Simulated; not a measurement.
# Y4Te4, LDA: a self-consistent calculation at fixed positions

Program: an electronic-structure code (development build), plane waves with its own PAW datasets. The cell is strained, with displaced atoms. It was generated, and needn't be a real material.

## Input

Lengths are in Å, energies in eV and positions fractional. Keys for the starting density, mixing and convergence are left out.

```yaml
crystal:
  lattice:
    - [-6.072731, -0.016138, -0.046374]
    - [0.046374, -0.057114, 6.078796]
    - [3.07569, 6.045832, 3.005471]
  atoms:
    - { symbol: "Y", position: [0.70394, 0.251285, 0.470732] }
    - { symbol: "Y", position: [0.331305, 0.762527, 0.494128] }
    - { symbol: "Y", position: [0.932854, 0.536001, 0.924214] }
    - { symbol: "Y", position: [0.509589, 0.013129, 0.029909] }
    - { symbol: Te, position: [0.94356, 0.003548, 0.045153] }
    - { symbol: Te, position: [0.518555, 0.46896, 0.981997] }
    - { symbol: Te, position: [0.726405, 0.738034, 0.470786] }
    - { symbol: Te, position: [0.202089, 0.233846, 0.48522] }
kpoints:
  mp_grid: { grid: [4, 4, 3], shift: [0.5, 0.5, 0.5] }
magnetization:
  spin_polarized: false
scf:
  occupations: { method: fermi_dirac }
  lower_state_search: "off"
hamiltonian:
  pseudopotentials: { kind: paw }
  xc: lda
basis:
  ecutwfc: 420
```

## Result

- Free energy: -42298.4586 eV per cell, -5287.3073 eV per atom (its zero depends on the PAW datasets)
- Energy extrapolated to zero smearing: -42298.3606 eV per cell
- Valence electrons: 108
- k-points at the start of the run: 24
- Spin: not polarised

Electrons near each atom are the smooth valence density's integral over a sphere (radii in Å: Y 1.40, Te 1.40). The spheres may overlap, only waves up to 11 Å⁻¹ are summed, and the values aren't ionic charges.

| Atom | Electrons |
|---|---|
| Y 1 | 8.94 |
| Y 2 | 9.18 |
| Y 3 | 9.03 |
| Y 4 | 9.21 |
| Te 5 | 14.39 |
| Te 6 | 14.44 |
| Te 7 | 14.58 |
| Te 8 | 14.27 |

Long-wave Fourier components of the smooth valence density, as its integral over the cell times exp(-iG·r), in electrons:

| h k l | d, Å | Re | Im |
|---|---|---|---|
| 0 0 1 | 6.065 | -1.37 | -5.66 |
| 0 1 0 | 5.475 | 1.44 | -1.67 |
| 1 0 -1 | 5.442 | -0.15 | 8.07 |
| 1 0 0 | 5.418 | -6.06 | 11.4 |
| 0 1 1 | 5.393 | -1.02 | -12.4 |
| 1 -1 -1 | 4.329 | -4.07 | -2.88 |
| 1 1 0 | 4.263 | -0.81 | -4.99 |
| 1 -1 0 | 3.539 | 18.7 | 0.48 |
| 1 1 -1 | 3.516 | 17.0 | 14.1 |
| 1 -1 -2 | 3.508 | 13.2 | 3.15 |
| 1 1 1 | 3.460 | 18.9 | 10.5 |
| 0 1 -1 | 3.396 | 0.36 | 6.34 |
| 1 0 -2 | 3.374 | -3.47 | 7.65 |
| 1 0 1 | 3.357 | 2.71 | 6.80 |

This state isn't known to be the ground state.
